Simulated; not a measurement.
# CoCl2, a composed functional: a self-consistent calculation at fixed positions

Program: an electronic-structure code (development build), plane waves with its own PAW datasets. The cell matches entry 9009126 of the Crystallography Open Database, at 1.024 times its volume per atom.

## Input

Lengths are in Å, energies in eV and positions fractional. Keys for the starting density, mixing and convergence are left out.

```yaml
crystal:
  lattice:
    - [1.78631856, 1.03132678, 5.85694741]
    - [-1.78631856, 1.03132678, 5.85694741]
    - [0.0, -2.06266365, 5.85694741]
  atoms:
    - { symbol: Co, position: [0.0, 0.0, 0.0] }
    - { symbol: Cl, position: [0.25, 0.25, 0.25] }
    - { symbol: Cl, position: [0.75, 0.75, 0.75] }
kpoints:
  mp_grid: { grid: [4, 4, 4], shift: [0, 0, 0] }
magnetization:
  spin_polarized: false
scf:
  occupations: { method: fermi_dirac }
hamiltonian:
  pseudopotentials: { kind: paw }
  xc:
    exchange: pbe
    correlation: pbe
    exx: { coeff: 0.272, omega: 0.217 }
basis:
  ecutwfc: 420
```

## Result

The hybrid ran on the mesh above. Its free energy and density were then corrected to a 6×6×6 mesh, by adding the change that a PBE run showed between the two meshes.

- Free energy: -7284.9562 eV per cell, -2428.3187 eV per atom (its zero depends on the PAW datasets)
- Valence electrons: 31
- k-points at the start of the run: 13
- Spin: not polarised

Electrons near each atom are the smooth valence density's integral over a sphere (radii in Å: Co 1.39, Cl 1.28). The spheres may overlap, only waves up to 11 Å⁻¹ are summed, and the values aren't ionic charges.

| Atom | Electrons |
|---|---|
| Co 1 | 16.01 |
| Cl 2 | 6.18 |
| Cl 3 | 6.18 |

Long-wave Fourier components of the smooth valence density, as its integral over the cell times exp(-iG·r), in electrons:

| h k l | d, Å | Re | Im |
|---|---|---|---|
| 1 1 1 | 5.857 | 15.4 | 0.00 |
| 0 0 1 | 3.047 | 12.6 | 0.00 |
| 0 1 0 | 3.047 | 12.6 | 0.00 |
| 1 0 0 | 3.047 | 12.6 | 0.00 |
| 2 2 2 | 2.929 | 5.64 | 0.00 |
| 0 1 1 | 2.918 | 5.63 | 0.00 |
| 1 1 0 | 2.918 | 5.63 | 0.00 |
| 1 0 1 | 2.918 | 5.63 | 0.00 |
| 1 2 1 | 2.530 | 16.5 | 0.00 |
| 1 1 2 | 2.530 | 16.5 | 0.00 |
| 2 1 1 | 2.530 | 16.5 | 0.00 |
| 1 2 2 | 2.322 | 10.7 | 0.00 |
| 2 2 1 | 2.322 | 10.7 | 0.00 |
| 2 1 2 | 2.322 | 10.7 | 0.00 |

This state isn't known to be the ground state.
